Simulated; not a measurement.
# O6Sr2ReDy, a composed functional: a self-consistent calculation at fixed positions

Program: an electronic-structure code (development build), plane waves with its own PAW datasets. The cell matches entry 1534230 of the Crystallography Open Database, at 1.026 times its volume per atom.

## Input

Lengths are in Å, energies in eV and positions fractional. Keys for the starting density, mixing and convergence are left out.

```yaml
crystal:
  lattice:
    - [0.0, 4.140501, 4.140501]
    - [4.140501, 0.0, 4.140501]
    - [4.140501, 4.140501, 0.0]
  atoms:
    - { symbol: O, position: [0.75, 0.25, 0.25] }
    - { symbol: O, position: [0.25, 0.75, 0.25] }
    - { symbol: O, position: [0.25, 0.75, 0.75] }
    - { symbol: O, position: [0.75, 0.25, 0.75] }
    - { symbol: O, position: [0.25, 0.25, 0.75] }
    - { symbol: O, position: [0.75, 0.75, 0.25] }
    - { symbol: Sr, position: [0.25, 0.25, 0.25] }
    - { symbol: Sr, position: [0.75, 0.75, 0.75] }
    - { symbol: Re, position: [0.0, 0.0, 0.0] }
    - { symbol: Dy, position: [0.5, 0.5, 0.5] }
kpoints:
  mp_grid: { grid: [4, 4, 4], shift: [0.0, 0.0, 0.0] }
magnetization:
  spin_polarized: false
scf:
  occupations: { method: fermi_dirac }
  lower_state_search: standard
hamiltonian:
  pseudopotentials: { kind: paw }
  xc: { exchange: r2scan, correlation: pbesol }
basis:
  ecutwfc: 500
```

## Result

- Free energy: -32072.6203 eV per cell, -3207.2620 eV per atom (its zero depends on the PAW datasets)
- Energy extrapolated to zero smearing: -32072.4652 eV per cell
- Valence electrons: 91
- k-points at the start of the run: 36 (the crystal's symmetry wasn't imposed)
- Spin: not polarised

Electrons near each atom are the smooth valence density's integral over a sphere (radii in Å: O 0.95, Sr 1.40, Re 1.40, Dy 1.40). The spheres may overlap, only waves up to 11 Å⁻¹ are summed, and the values aren't ionic charges.

| Atom | Electrons |
|---|---|
| O 1 | 5.75 |
| O 2 | 5.75 |
| O 3 | 5.75 |
| O 4 | 5.75 |
| O 5 | 5.75 |
| O 6 | 5.75 |
| Sr 7 | 7.93 |
| Sr 8 | 7.93 |
| Re 9 | 13.69 |
| Dy 10 | 18.64 |

Long-wave Fourier components of the smooth valence density, as the integral over the cell of the density times exp(-iG·r), in electrons:

| h k l | d, Å | Re | Im |
|---|---|---|---|
| 0 0 1 | 4.781 | -4.78 | 0.00 |
| 0 1 0 | 4.781 | -4.80 | 0.00 |
| 1 0 0 | 4.781 | -4.78 | 0.00 |
| 1 1 1 | 4.781 | -4.78 | 0.00 |
| 0 1 1 | 4.141 | 23.7 | 0.00 |
| 1 0 1 | 4.141 | 23.7 | 0.00 |
| 1 1 0 | 4.141 | 23.7 | 0.00 |
| 0 1 -1 | 2.928 | 20.2 | 0.00 |
| 1 0 -1 | 2.928 | 20.2 | 0.00 |
| 1 1 2 | 2.928 | 20.2 | 0.00 |
| 1 2 1 | 2.928 | 20.2 | 0.00 |
| 1 -1 0 | 2.928 | 20.2 | 0.00 |
| 2 1 1 | 2.928 | 20.2 | 0.00 |
| 1 1 -1 | 2.497 | -4.33 | 0.00 |

This state isn't known to be the ground state. Spin polarisation was switched off, and a magnetic state may lie much lower.
